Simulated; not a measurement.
# Ag8Lu4Cu4, PBE: a self-consistent calculation at fixed positions

Program: an electronic-structure code (development build), plane waves with its own PAW datasets. The cell is a known structure type with other elements put in, then strained and with its atoms displaced. It was generated, and needn't be a real material.

## Input

Lengths are in Å, energies in eV and positions fractional. Keys for the starting density, mixing and convergence are left out.

```yaml
crystal:
  lattice:
    - [13.026964, 0.120013, 0.126675]
    - [0.035686, 3.86163, -0.002195]
    - [0.060125, -0.003504, 6.118502]
  atoms:
    - { symbol: Ag, position: [0.461327, 0.256644, 0.767434] }
    - { symbol: Ag, position: [0.037259, 0.749622, 0.264879] }
    - { symbol: Ag, position: [0.960264, 0.245062, 0.731547] }
    - { symbol: Ag, position: [0.54081, 0.755225, 0.243597] }
    - { symbol: Ag, position: [0.290489, 0.246255, 0.227521] }
    - { symbol: Ag, position: [0.211794, 0.746483, 0.722131] }
    - { symbol: Ag, position: [0.786365, 0.247883, 0.265338] }
    - { symbol: Ag, position: [0.707693, 0.7392, 0.77711] }
    - { symbol: Lu, position: [0.135725, 0.238695, 0.4949] }
    - { symbol: Lu, position: [0.362874, 0.753146, 0.001597] }
    - { symbol: Lu, position: [0.637307, 0.242872, 0.006462] }
    - { symbol: Lu, position: [0.864247, 0.754137, 0.505251] }
    - { symbol: Cu, position: [0.444584, 0.254621, 0.39536] }
    - { symbol: Cu, position: [0.058923, 0.747044, 0.898009] }
    - { symbol: Cu, position: [0.944878, 0.25009, 0.108972] }
    - { symbol: Cu, position: [0.559084, 0.749208, 0.607534] }
kpoints:
  mp_grid: { grid: [2, 5, 3], shift: [0.5, 0.5, 0.5] }
magnetization:
  spin_polarized: false
scf:
  occupations: { method: fermi_dirac }
  lower_state_search: "off"
hamiltonian:
  pseudopotentials: { kind: paw }
  xc: pbe
basis:
  ecutwfc: 420
```

## Result

- Free energy: -146142.8167 eV per cell, -9133.9260 eV per atom (its zero depends on the PAW datasets)
- Energy extrapolated to zero smearing: -146142.7044 eV per cell
- Valence electrons: 328
- k-points at the start of the run: 15
- Spin: not polarised

Electrons near each atom are the smooth valence density's integral over a sphere (radii in Å: Ag 1.40, Lu 1.40, Cu 1.40). The spheres may overlap, only waves up to 11 Å⁻¹ are summed, and the values aren't ionic charges.

| Atom | Electrons |
|---|---|
| Ag 1 | 18.42 |
| Ag 2 | 18.46 |
| Ag 3 | 18.42 |
| Ag 4 | 18.46 |
| Ag 5 | 18.44 |
| Ag 6 | 18.39 |
| Ag 7 | 18.38 |
| Ag 8 | 18.47 |
| Lu 9 | 23.16 |
| Lu 10 | 23.16 |
| Lu 11 | 23.21 |
| Lu 12 | 23.13 |
| Cu 13 | 18.88 |
| Cu 14 | 18.91 |
| Cu 15 | 18.90 |
| Cu 16 | 18.97 |

Long-wave Fourier components of the smooth valence density, as its integral over the cell times exp(-iG·r), in electrons:

| h k l | d, Å | Re | Im |
|---|---|---|---|
| 1 0 0 | 13.023 | -0.50 | 0.52 |
| 2 0 0 | 6.512 | 40.8 | -1.89 |
| 0 0 1 | 6.118 | -0.25 | -1.86 |
| 1 0 1 | 5.579 | -14.2 | 0.49 |
| 1 0 -1 | 5.496 | -14.0 | 0.79 |
| 2 0 1 | 4.503 | 23.2 | -0.12 |
| 2 0 -1 | 4.416 | -26.9 | 0.50 |
| 3 0 0 | 4.341 | 2.98 | 0.93 |
| 0 1 0 | 3.861 | 1.82 | 0.03 |
| 1 1 0 | 3.721 | 1.51 | -0.34 |
| 1 -1 0 | 3.683 | 1.10 | -0.55 |
| 3 0 1 | 3.574 | 86.6 | -4.99 |
| 3 0 -1 | 3.508 | 88.9 | -1.03 |
| 2 1 0 | 3.348 | 19.2 | -1.29 |

This state isn't known to be the ground state.
